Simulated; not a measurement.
# Re2Li4O6, r2SCAN +U: a self-consistent calculation at fixed positions

Program: an electronic-structure code (development build), plane waves with its own PAW datasets. The cell is strained, with displaced atoms. It was generated, and needn't be a real material.

## Input

Lengths are in Å, energies in eV and positions fractional. Keys for the starting density, mixing and convergence are left out.

```yaml
crystal:
  lattice:
    - [4.999551, -0.00735, -0.021481]
    - [-2.506141, 4.371037, 0.023565]
    - [-2.523198, 1.474143, 4.996671]
  atoms:
    - { symbol: Re, position: [0.981068, 0.9923, 0.010688] }
    - { symbol: Re, position: [0.486694, 0.498796, 0.485412] }
    - { symbol: Li, position: [0.309021, 0.684967, 0.941905] }
    - { symbol: Li, position: [0.805365, 0.173332, 0.448515] }
    - { symbol: Li, position: [0.148504, 0.830232, 0.499294] }
    - { symbol: Li, position: [0.681585, 0.343288, 0.016483] }
    - { symbol: O, position: [0.903013, 0.753903, 0.753495] }
    - { symbol: O, position: [0.25059, 0.394296, 0.754973] }
    - { symbol: O, position: [0.609968, 0.09657, 0.774754] }
    - { symbol: O, position: [0.756843, 0.590977, 0.268403] }
    - { symbol: O, position: [0.112734, 0.23074, 0.270318] }
    - { symbol: O, position: [0.376763, 0.887508, 0.260936] }
kpoints:
  mp_grid: { grid: [4, 4, 4], shift: [0.5, 0.0, 0.0] }
magnetization:
  spin_polarized: false
scf:
  occupations: { method: fermi_dirac }
  lower_state_search: "off"
hamiltonian:
  pseudopotentials: { kind: paw }
  xc: r2scan
  hubbard:
    projectors: all-electron-ortho-atomic
    sites: [{ species: Re, l: d, u_eff: 3.49 }]
basis:
  ecutwfc: 500
```

## Result

- Free energy: -25990.9427 eV per cell, -2165.9119 eV per atom (its zero depends on the PAW datasets)
- Energy extrapolated to zero smearing: -25990.9070 eV per cell
- Valence electrons: 78
- k-points at the start of the run: 32
- Spin: not polarised

Electrons near each atom are the smooth valence density's integral over a sphere (radii in Å: Re 1.40, Li 1.40, O 0.95). The spheres may overlap, only waves up to 11 Å⁻¹ are summed, and the values aren't ionic charges.

| Atom | Electrons |
|---|---|
| Re 1 | 14.03 |
| Re 2 | 13.98 |
| Li 3 | 3.59 |
| Li 4 | 3.52 |
| Li 5 | 3.97 |
| Li 6 | 3.49 |
| O 7 | 5.75 |
| O 8 | 5.74 |
| O 9 | 5.78 |
| O 10 | 5.82 |
| O 11 | 5.83 |
| O 12 | 5.79 |

Eigenvalues of the Hubbard occupation matrices (for one spin):

- Re 1 5d: 0.31 0.32 0.39 0.58 0.95
- Re 2 5d: 0.27 0.30 0.35 0.79 0.91

Long-wave Fourier components of the smooth valence density, as the integral over the cell of the density times exp(-iG·r), in electrons:

| h k l | d, Å | Re | Im |
|---|---|---|---|
| 0 0 1 | 4.981 | -0.64 | -1.89 |
| 0 1 0 | 4.185 | 0.44 | 0.70 |
| 1 -1 -1 | 4.183 | 0.40 | 1.83 |
| 1 0 0 | 4.157 | 1.01 | -0.16 |
| 0 1 1 | 3.780 | 16.9 | -0.06 |
| 1 0 -1 | 3.756 | 16.4 | 2.63 |
| 1 -1 0 | 3.739 | 17.0 | -0.24 |
| 1 -1 -2 | 2.847 | 11.3 | 2.19 |
| 0 1 -1 | 2.831 | 11.9 | 0.39 |
| 1 0 1 | 2.823 | 10.4 | 1.62 |
| 1 -2 -1 | 2.519 | 7.46 | 0.93 |
| 1 1 0 | 2.513 | 9.42 | 1.74 |
| 2 -1 -1 | 2.500 | 7.93 | 2.14 |
| 0 0 2 | 2.491 | -4.10 | 6.30 |

This state isn't known to be the ground state.
